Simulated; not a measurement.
# Ca2H2I2, PBE: a self-consistent calculation at fixed positions

Program: an electronic-structure code (development build), plane waves with its own PAW datasets. The cell matches entry 9009167 of the Crystallography Open Database, at 0.982 times its volume per atom.

## Input

Lengths are in Å, energies in eV and positions fractional. Keys for the starting density, mixing and convergence are left out.

```yaml
crystal:
  lattice:
    - [4.046814, 0.0, 0.0]
    - [0.0, 4.046814, 0.0]
    - [0.0, 0.0, 8.887882]
  atoms:
    - { symbol: Ca, position: [0.0, 0.5, 0.16] }
    - { symbol: Ca, position: [0.5, 0.0, 0.84] }
    - { symbol: H, position: [0.0, 0.0, 0.0] }
    - { symbol: H, position: [0.5, 0.5, 0.0] }
    - { symbol: I, position: [0.0, 0.5, 0.675] }
    - { symbol: I, position: [0.5, 0.0, 0.325] }
kpoints:
  mp_grid: { grid: [5, 5, 2], shift: [0.5, 0.5, 0.0] }
magnetization:
  spin_polarized: false
scf:
  occupations: { method: fermi_dirac }
  lower_state_search: "off"
hamiltonian:
  pseudopotentials: { kind: paw }
  xc: pbe
basis:
  ecutwfc: 420
```

## Result

- Free energy: -18697.7950 eV per cell, -3116.2992 eV per atom (its zero depends on the PAW datasets)
- Energy extrapolated to zero smearing: -18697.7950 eV per cell
- Valence electrons: 56
- k-points at the start of the run: 12
- Spin: not polarised

Electrons near each atom are the smooth valence density's integral over a sphere (radii in Å: Ca 1.40, H 0.66, I 1.40). The spheres may overlap, only waves up to 11 Å⁻¹ are summed, and the values aren't ionic charges.

| Atom | Electrons |
|---|---|
| Ca 1 | 8.35 |
| Ca 2 | 8.35 |
| H 3 | 0.63 |
| H 4 | 0.63 |
| I 5 | 15.15 |
| I 6 | 15.15 |

Long-wave Fourier components of the smooth valence density, as its integral over the cell times exp(-iG·r), in electrons:

| h k l | d, Å | Re | Im |
|---|---|---|---|
| 0 0 1 | 8.888 | -2.67 | 0.00 |
| 0 0 2 | 4.444 | -19.7 | 0.00 |
| 0 1 1 | 3.683 | 0.00 | -10.2 |
| 0 1 -1 | 3.683 | 0.00 | 10.2 |
| 1 0 1 | 3.683 | 0.00 | 10.2 |
| 1 0 -1 | 3.683 | 0.00 | -10.2 |
| 0 1 2 | 2.992 | 0.00 | 26.4 |
| 0 1 -2 | 2.992 | 0.00 | -26.4 |
| 1 0 2 | 2.992 | 0.00 | -26.4 |
| 1 0 -2 | 2.992 | 0.00 | 26.4 |
| 0 0 3 | 2.963 | 10.2 | 0.00 |
| 1 1 0 | 2.861 | -28.5 | 0.00 |
| 1 -1 0 | 2.861 | -28.5 | 0.00 |
| 1 1 1 | 2.724 | 4.31 | 0.00 |

This state isn't known to be the ground state.
